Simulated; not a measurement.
# Be6C3, a composed functional: a self-consistent calculation at fixed positions

Program: an electronic-structure code (development build), plane waves with its own PAW datasets. The cell is a slab in vacuum. It was generated, and needn't be a real material.

## Input

Lengths are in Å, energies in eV and positions fractional. Keys for the starting density, mixing and convergence are left out.

```yaml
crystal:
  lattice:
    - [3.035278, 0.0, 0.0]
    - [1.524732, 2.629266, 0.0]
    - [0.0, 0.0, 23.56861547]
  atoms:
    - { symbol: Be, position: [0.337554, 0.4073, 0.3606491] }
    - { symbol: Be, position: [0.564987, 0.627932, 0.46033738] }
    - { symbol: Be, position: [0.005363, 0.014325, 0.56136558] }
    - { symbol: Be, position: [0.044703, 0.921864, 0.40503943] }
    - { symbol: Be, position: [0.335491, 0.244495, 0.51441545] }
    - { symbol: Be, position: [0.603328, 0.610061, 0.61856111] }
    - { symbol: C, position: [0.362329, 0.187453, 0.43806205] }
    - { symbol: C, position: [0.608253, 0.676291, 0.54125815] }
    - { symbol: C, position: [0.011373, 0.93035, 0.6393509] }
kpoints:
  mp_grid: { grid: [7, 7, 1], shift: [0.0, 0.0, 0.0] }
magnetization:
  spin_polarized: false
scf:
  occupations: { method: methfessel_paxton, width: 0.0319 }
  lower_state_search: "off"
hamiltonian:
  pseudopotentials: { kind: paw }
  xc: { exchange: pbe, correlation: pbe }
efield:
  axis: 3
  dipole_correction: true
basis:
  ecutwfc: 420
```

## Result

- Free energy: -1302.5941 eV per cell, -144.7327 eV per atom (its zero depends on the PAW datasets)
- Energy extrapolated to zero smearing: -1302.5939 eV per cell
- Valence electrons: 24
- k-points at the start of the run: 25
- Spin: not polarised

Electrons near each atom are the smooth valence density's integral over a sphere (radii in Å: Be 1.31, C 1.06). The spheres may overlap, only waves up to 11 Å⁻¹ are summed, and the values aren't ionic charges.

| Atom | Electrons |
|---|---|
| Be 1 | 1.94 |
| Be 2 | 3.48 |
| Be 3 | 3.56 |
| Be 4 | 3.05 |
| Be 5 | 3.53 |
| Be 6 | 3.17 |
| C 7 | 4.21 |
| C 8 | 4.24 |
| C 9 | 3.61 |

Long-wave Fourier components of the smooth valence density, as its integral over the cell times exp(-iG·r), in electrons:

| h k l | d, Å | Re | Im |
|---|---|---|---|
| 0 0 1 | 23.569 | -20.0 | 1.74 |
| 0 0 2 | 11.784 | 10.7 | -2.05 |
| 0 0 3 | 7.856 | -1.54 | 0.67 |
| 0 0 4 | 5.892 | -3.08 | 1.29 |
| 0 0 5 | 4.714 | 2.98 | -2.14 |
| 0 0 6 | 3.928 | -0.99 | 1.05 |
| 0 0 7 | 3.367 | 0.07 | 1.35 |
| 0 0 8 | 2.946 | -1.12 | -3.50 |
| 1 1 0 | 2.632 | 0.18 | -1.02 |
| 0 1 0 | 2.629 | 1.77 | 1.08 |
| 1 0 0 | 2.626 | -1.37 | -0.90 |
| 0 0 9 | 2.619 | 3.04 | 4.18 |
| 1 1 1 | 2.616 | 1.15 | 3.15 |
| 1 1 -1 | 2.616 | -0.18 | -0.69 |

This state isn't known to be the ground state.
